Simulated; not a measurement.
# LaRbO2, a composed functional: a self-consistent calculation at fixed positions

Program: an electronic-structure code (development build), plane waves with its own PAW datasets. The cell is a known structure type with other elements put in, at an estimated volume, with no exact symmetry. It was generated, and needn't be a real material.

## Input

Lengths are in Å, energies in eV and positions fractional. Keys for the starting density, mixing and convergence are left out.

```yaml
crystal:
  lattice:
    - [3.72017888, -0.00658852, 0.05936516]
    - [-1.86579546, 3.15885537, 0.01619727]
    - [0.10774643, -2.01094633, 6.64941235]
  atoms:
    - { symbol: La, position: [0.540921, 0.01038, 0.493861] }
    - { symbol: Rb, position: [0.978152, 0.021903, 0.981509] }
    - { symbol: O, position: [0.272602, 0.44592, 0.658431] }
    - { symbol: O, position: [0.725346, 0.526049, 0.336029] }
kpoints:
  mp_grid: { grid: [6, 6, 3], shift: [0.5, 0.0, 0.5] }
magnetization:
  spin_polarized: false
scf:
  occupations: { method: fermi_dirac }
  lower_state_search: "off"
hamiltonian:
  pseudopotentials: { kind: paw }
  xc: { exchange: r2scan, correlation: pbesol }
basis:
  ecutwfc: 500
```

## Result

- Free energy: -10704.9528 eV per cell, -2676.2382 eV per atom (its zero depends on the PAW datasets)
- Energy extrapolated to zero smearing: -10704.9528 eV per cell
- Valence electrons: 32
- k-points at the start of the run: 54
- Spin: not polarised

Electrons near each atom are the smooth valence density's integral over a sphere (radii in Å: La 1.40, Rb 1.40, O 0.95). The spheres may overlap, only waves up to 11 Å⁻¹ are summed, and the values aren't ionic charges.

| Atom | Electrons |
|---|---|
| La 1 | 8.44 |
| Rb 2 | 7.49 |
| O 3 | 5.72 |
| O 4 | 5.74 |

Long-wave Fourier components of the smooth valence density, as the integral over the cell of the density times exp(-iG·r), in electrons:

| h k l | d, Å | Re | Im |
|---|---|---|---|
| 0 0 1 | 6.675 | -7.59 | 0.42 |
| 0 0 2 | 3.338 | 4.93 | 1.28 |
| 1 0 0 | 3.178 | -1.30 | 1.74 |
| 1 -1 0 | 3.163 | 3.70 | 1.76 |
| 0 1 -1 | 3.103 | 2.81 | -0.44 |
| 1 -1 1 | 3.068 | -1.14 | 1.59 |
| 0 1 0 | 3.034 | -0.69 | -1.65 |
| 1 0 -1 | 3.010 | 1.01 | -1.02 |
| 1 0 1 | 2.747 | 15.1 | 0.36 |
| 1 -1 -1 | 2.687 | 11.8 | -0.68 |
| 0 1 -2 | 2.635 | 11.9 | -1.41 |
| 1 -1 2 | 2.520 | 5.12 | 1.64 |
| 0 1 1 | 2.513 | 6.00 | 0.61 |
| 1 0 -2 | 2.450 | 7.83 | 0.40 |

This state isn't known to be the ground state.
